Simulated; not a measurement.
# Cd2Sn2Li4S8, LDA: a self-consistent calculation at fixed positions

Program: an electronic-structure code (development build), plane waves with its own PAW datasets. The cell is a known structure type with other elements put in, at an estimated volume, with no exact symmetry. It was generated, and needn't be a real material.

## Input

Lengths are in Å, energies in eV and positions fractional. Keys for the starting density, mixing and convergence are left out.

```yaml
crystal:
  lattice:
    - [7.87927972, -0.13256266, -0.25179307]
    - [-0.11735601, 7.1151421, -0.02922364]
    - [-0.20725607, -0.02717139, 6.42433927]
  atoms:
    - { symbol: Cd, position: [0.991642, 0.851592, 0.364993] }
    - { symbol: Cd, position: [0.512958, 0.152186, 0.855498] }
    - { symbol: Sn, position: [0.495081, 0.825879, 0.344743] }
    - { symbol: Sn, position: [0.011248, 0.158979, 0.893627] }
    - { symbol: Li, position: [0.760916, 0.686128, 0.850592] }
    - { symbol: Li, position: [0.733321, 0.335184, 0.405904] }
    - { symbol: Li, position: [0.256615, 0.66905, 0.90289] }
    - { symbol: Li, position: [0.238111, 0.332196, 0.380686] }
    - { symbol: S, position: [0.985288, 0.873433, 0.790115] }
    - { symbol: S, position: [0.507834, 0.135398, 0.265566] }
    - { symbol: S, position: [0.73019, 0.666779, 0.236745] }
    - { symbol: S, position: [0.789158, 0.333368, 0.76016] }
    - { symbol: S, position: [0.269894, 0.70574, 0.274201] }
    - { symbol: S, position: [0.230055, 0.319486, 0.738044] }
    - { symbol: S, position: [0.507188, 0.832143, 0.714791] }
    - { symbol: S, position: [0.979112, 0.185997, 0.217702] }
kpoints:
  mp_grid: { grid: [3, 3, 3], shift: [0.0, 0.5, 0.0] }
magnetization:
  spin_polarized: true
scf:
  occupations: { method: fermi_dirac, width: 0.0546 }
hamiltonian:
  pseudopotentials: { kind: paw }
  xc: lda
basis:
  ecutwfc: 420
```

## Result

- Free energy: -35767.0122 eV per cell, -2235.4383 eV per atom (its zero depends on the PAW datasets)
- Energy extrapolated to zero smearing: -35767.0122 eV per cell
- Valence electrons: 128
- k-points at the start of the run: 14
- Spin: collinear, with every site's spin moment under 0.01 μB

Electrons near each atom are the smooth valence density's integral over a sphere (radii in Å: Cd 1.40, Sn 1.40, Li 1.40, S 1.32). The spheres may overlap, only waves up to 11 Å⁻¹ are summed, and the values aren't ionic charges.

| Atom | Electrons |
|---|---|
| Cd 1 | 18.70 |
| Cd 2 | 18.74 |
| Sn 3 | 13.06 |
| Sn 4 | 13.03 |
| Li 5 | 2.93 |
| Li 6 | 2.87 |
| Li 7 | 2.62 |
| Li 8 | 2.73 |
| S 9 | 5.54 |
| S 10 | 5.41 |
| S 11 | 5.36 |
| S 12 | 5.42 |
| S 13 | 5.81 |
| S 14 | 5.38 |
| S 15 | 5.41 |
| S 16 | 5.56 |

Long-wave Fourier components of the smooth valence density, as the integral over the cell of the density times exp(-iG·r), in electrons:

| h k l | d, Å | Re | Im |
|---|---|---|---|
| 1 0 0 | 7.864 | 0.55 | 2.87 |
| 0 1 0 | 7.112 | 31.9 | 0.25 |
| 0 0 1 | 6.414 | 1.76 | -1.41 |
| 1 -1 0 | 5.365 | 0.22 | -4.01 |
| 1 1 0 | 5.188 | 0.88 | 4.80 |
| 1 0 -1 | 5.135 | -2.37 | 8.11 |
| 1 0 1 | 4.821 | -3.95 | -6.23 |
| 0 1 -1 | 4.787 | -28.9 | -24.2 |
| 0 1 1 | 4.740 | 32.5 | -25.0 |
| 1 -1 -1 | 4.191 | -5.50 | 6.72 |
| 1 1 -1 | 4.136 | -0.01 | 5.80 |
| 1 -1 1 | 4.044 | -1.81 | -3.67 |
| 1 1 1 | 3.939 | -5.88 | -9.01 |
| 2 0 0 | 3.932 | 42.2 | -0.14 |

This state isn't known to be the ground state.
